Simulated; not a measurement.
# Pt3Ce3Mg3, r2SCAN: a self-consistent calculation at fixed positions

Program: an electronic-structure code (development build), plane waves with its own PAW datasets. The cell is strained, with displaced atoms. It was generated, and needn't be a real material.

## Input

Lengths are in Å, energies in eV and positions fractional. Keys for the starting density, mixing and convergence are left out.

```yaml
crystal:
  lattice:
    - [7.464061, -0.034041, -0.007021]
    - [-3.76151, 6.508324, -0.007675]
    - [-0.003848, -0.007079, 4.071156]
  atoms:
    - { symbol: Pt, position: [0.025091, 0.997937, 0.016398] }
    - { symbol: Ce, position: [0.420738, 0.013502, 0.988854] }
    - { symbol: Ce, position: [0.60145, 0.610943, 0.071684] }
    - { symbol: Ce, position: [0.011752, 0.41413, 0.993527] }
    - { symbol: Mg, position: [0.778993, 0.023663, 0.513407] }
    - { symbol: Mg, position: [0.234087, 0.235692, 0.512236] }
    - { symbol: Mg, position: [0.995779, 0.741954, 0.48612] }
    - { symbol: Pt, position: [0.660765, 0.341293, 0.506976] }
    - { symbol: Pt, position: [0.355417, 0.683381, 0.460828] }
kpoints:
  mp_grid: { grid: [3, 3, 5], shift: [0.5, 0.0, 0.5] }
magnetization:
  spin_polarized: false
scf:
  occupations: { method: fermi_dirac }
  lower_state_search: standard
hamiltonian:
  pseudopotentials: { kind: paw }
  xc: r2scan
basis:
  ecutwfc: 500
```

## Result

- Free energy: -63166.1260 eV per cell, -7018.4584 eV per atom (its zero depends on the PAW datasets)
- Energy extrapolated to zero smearing: -63165.8499 eV per cell
- Valence electrons: 120
- k-points at the start of the run: 23
- Spin: not polarised

Electrons near each atom are the smooth valence density's integral over a sphere (radii in Å: Pt 1.40, Ce 1.40, Mg 1.40). The spheres may overlap, only waves up to 11 Å⁻¹ are summed, and the values aren't ionic charges.

| Atom | Electrons |
|---|---|
| Pt 1 | 17.14 |
| Ce 2 | 9.35 |
| Ce 3 | 9.40 |
| Ce 4 | 9.32 |
| Mg 5 | 9.09 |
| Mg 6 | 9.17 |
| Mg 7 | 9.15 |
| Pt 8 | 17.08 |
| Pt 9 | 17.10 |

Long-wave Fourier components of the smooth valence density, as its integral over the cell times exp(-iG·r), in electrons:

| h k l | d, Å | Re | Im |
|---|---|---|---|
| 1 -1 0 | 6.496 | 4.46 | -2.24 |
| 0 1 0 | 6.491 | 4.21 | 0.48 |
| 1 0 0 | 6.445 | 2.58 | -1.04 |
| 0 0 1 | 4.071 | -17.6 | -5.83 |
| 1 -2 0 | 3.759 | 23.6 | 2.60 |
| 2 -1 0 | 3.732 | 24.1 | -5.92 |
| 1 1 0 | 3.729 | 22.8 | -2.80 |
| 0 1 -1 | 3.454 | 6.66 | -1.85 |
| 1 -1 1 | 3.450 | 12.9 | -3.49 |
| 1 -1 -1 | 3.450 | 9.20 | 1.25 |
| 1 0 -1 | 3.447 | 14.3 | -4.79 |
| 0 1 1 | 3.443 | 19.2 | 3.04 |
| 1 0 1 | 3.437 | 11.5 | -1.46 |
| 2 -2 0 | 3.248 | -1.49 | -3.20 |

This state isn't known to be the ground state.
